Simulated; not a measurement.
# F6IYCs2, r2SCAN: a self-consistent calculation at fixed positions

Program: an electronic-structure code (development build), plane waves with its own PAW datasets. The cell is disordered. It was generated, and needn't be a real material.

## Input

Lengths are in Å, energies in eV and positions fractional. Keys for the starting density, mixing and convergence are left out.

```yaml
crystal:
  lattice:
    - [5.470041, -0.83351, 0.301204]
    - [-0.507644, 6.367644, -0.684515]
    - [-0.328715, -1.467072, 6.459486]
  atoms:
    - { symbol: F, position: [0.139773, 0.836547, 0.111936] }
    - { symbol: F, position: [0.98877, 0.630384, 0.415666] }
    - { symbol: F, position: [0.22862, 0.5837, 0.984666] }
    - { symbol: F, position: [0.862641, 0.746754, 0.234416] }
    - { symbol: F, position: [0.189892, 0.661138, 0.743892] }
    - { symbol: F, position: [0.428606, 0.795337, 0.209937] }
    - { symbol: I, position: [0.823881, 0.099991, 0.415472] }
    - { symbol: "Y", position: [0.295561, 0.024341, 0.584832] }
    - { symbol: Cs, position: [0.465385, 0.346506, 0.197373] }
    - { symbol: Cs, position: [0.723034, 0.799118, 0.837547] }
kpoints:
  mp_grid: { grid: [4, 3, 3], shift: [0.0, 0.0, 0.0] }
magnetization:
  spin_polarized: false
scf:
  occupations: { method: fermi_dirac }
  lower_state_search: "off"
hamiltonian:
  pseudopotentials: { kind: paw }
  xc: r2scan
basis:
  ecutwfc: 500
```

## Result

- Free energy: -27610.3127 eV per cell, -2761.0313 eV per atom (its zero depends on the PAW datasets)
- Energy extrapolated to zero smearing: -27610.1838 eV per cell
- Valence electrons: 88
- k-points at the start of the run: 19
- Spin: not polarised

Electrons near each atom are the smooth valence density's integral over a sphere (radii in Å: F 0.96, I 1.40, Y 1.40, Cs 1.40). The spheres may overlap, only waves up to 11 Å⁻¹ are summed, and the values aren't ionic charges.

| Atom | Electrons |
|---|---|
| F 1 | 6.64 |
| F 2 | 6.63 |
| F 3 | 6.62 |
| F 4 | 6.69 |
| F 5 | 6.63 |
| F 6 | 6.67 |
| I 7 | 15.12 |
| Y 8 | 8.54 |
| Cs 9 | 6.69 |
| Cs 10 | 6.69 |

Long-wave Fourier components of the smooth valence density, as its integral over the cell times exp(-iG·r), in electrons:

| h k l | d, Å | Re | Im |
|---|---|---|---|
| 0 0 1 | 6.280 | -6.58 | -17.4 |
| 0 1 0 | 5.920 | 9.48 | 23.8 |
| 1 0 0 | 5.385 | 9.67 | -5.39 |
| 0 1 -1 | 5.220 | -14.9 | 17.6 |
| 1 -1 0 | 4.546 | -10.5 | 0.54 |
| 1 0 -1 | 4.171 | -17.4 | -10.3 |
| 1 -1 1 | 4.120 | 1.00 | -2.39 |
| 1 0 1 | 4.009 | 1.74 | -13.9 |
| 0 1 1 | 3.751 | -10.9 | 9.33 |
| 1 1 0 | 3.588 | 8.73 | 17.2 |
| 1 1 -1 | 3.462 | -1.61 | 7.95 |
| 1 -1 -1 | 3.361 | 5.38 | 3.35 |
| 0 1 -2 | 3.235 | -1.15 | -9.43 |
| 0 0 2 | 3.140 | -3.03 | 1.33 |

This state isn't known to be the ground state.
